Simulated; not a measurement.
# Ge4Yb7Lu, r2SCAN: a self-consistent calculation at fixed positions

Program: an electronic-structure code (development build), plane waves with its own PAW datasets. The cell is a crystal's, with a point defect. It was generated, and needn't be a real material.

## Input

Lengths are in Å, energies in eV and positions fractional. Keys for the starting density, mixing and convergence are left out.

```yaml
crystal:
  lattice:
    - [7.627151, 0.06042, 0.049963]
    - [0.038502, 5.050664, 0.062684]
    - [0.059571, 0.117283, 9.288724]
  atoms:
    - { symbol: Ge, position: [0.245022, 0.252677, 0.397025] }
    - { symbol: Ge, position: [0.166119, 0.711822, 0.91097] }
    - { symbol: Ge, position: [0.731286, 0.289281, 0.099231] }
    - { symbol: Ge, position: [0.738387, 0.729749, 0.636302] }
    - { symbol: Yb, position: [0.02209, 0.265357, 0.68582] }
    - { symbol: Yb, position: [0.482954, 0.726101, 0.159538] }
    - { symbol: Yb, position: [0.490199, 0.256612, 0.821512] }
    - { symbol: Yb, position: [0.966579, 0.769886, 0.325138] }
    - { symbol: Yb, position: [0.166533, 0.256452, 0.098652] }
    - { symbol: Yb, position: [0.367562, 0.668296, 0.539098] }
    - { symbol: Lu, position: [0.679823, 0.200317, 0.439572] }
    - { symbol: Yb, position: [0.823124, 0.780967, 0.889159] }
kpoints:
  mp_grid: { grid: [3, 4, 2], shift: [0.5, 0.0, 0.5] }
magnetization:
  spin_polarized: false
scf:
  occupations: { method: gaussian, width: 0.0142 }
  lower_state_search: standard
hamiltonian:
  pseudopotentials: { kind: paw }
  xc: r2scan
basis:
  ecutwfc: 500
```

## Result

- Free energy: -128600.8482 eV per cell, -10716.7374 eV per atom (its zero depends on the PAW datasets)
- Energy extrapolated to zero smearing: -128600.8475 eV per cell
- Valence electrons: 249
- k-points at the start of the run: 12
- Spin: not polarised

Electrons near each atom are the smooth valence density's integral over a sphere (radii in Å: Ge 1.40, Yb 1.40, Lu 1.40). The spheres may overlap, only waves up to 11 Å⁻¹ are summed, and the values aren't ionic charges.

| Atom | Electrons |
|---|---|
| Ge 1 | 12.93 |
| Ge 2 | 12.93 |
| Ge 3 | 12.82 |
| Ge 4 | 13.06 |
| Yb 5 | 21.99 |
| Yb 6 | 21.96 |
| Yb 7 | 21.95 |
| Yb 8 | 21.95 |
| Yb 9 | 22.03 |
| Yb 10 | 22.07 |
| Lu 11 | 22.71 |
| Yb 12 | 22.23 |

Long-wave Fourier components of the smooth valence density, as its integral over the cell times exp(-iG·r), in electrons:

| h k l | d, Å | Re | Im |
|---|---|---|---|
| 0 0 1 | 9.286 | -2.45 | 1.45 |
| 1 0 0 | 7.626 | 0.14 | 4.69 |
| 1 0 1 | 5.930 | -5.02 | -0.84 |
| 1 0 -1 | 5.857 | 14.5 | -6.40 |
| 0 1 0 | 5.049 | -11.4 | -3.15 |
| 0 0 2 | 4.643 | 6.96 | 4.07 |
| 0 1 1 | 4.483 | 5.61 | -1.55 |
| 0 1 -1 | 4.390 | -5.72 | 7.97 |
| 1 1 0 | 4.240 | -3.68 | 17.4 |
| 1 -1 0 | 4.181 | 20.2 | 14.7 |
| 1 0 2 | 3.988 | -30.2 | 4.74 |
| 1 0 -2 | 3.944 | 0.97 | -16.9 |
| 1 1 1 | 3.898 | -27.6 | -14.1 |
| 1 -1 -1 | 3.832 | 11.2 | -20.2 |

This state isn't known to be the ground state.
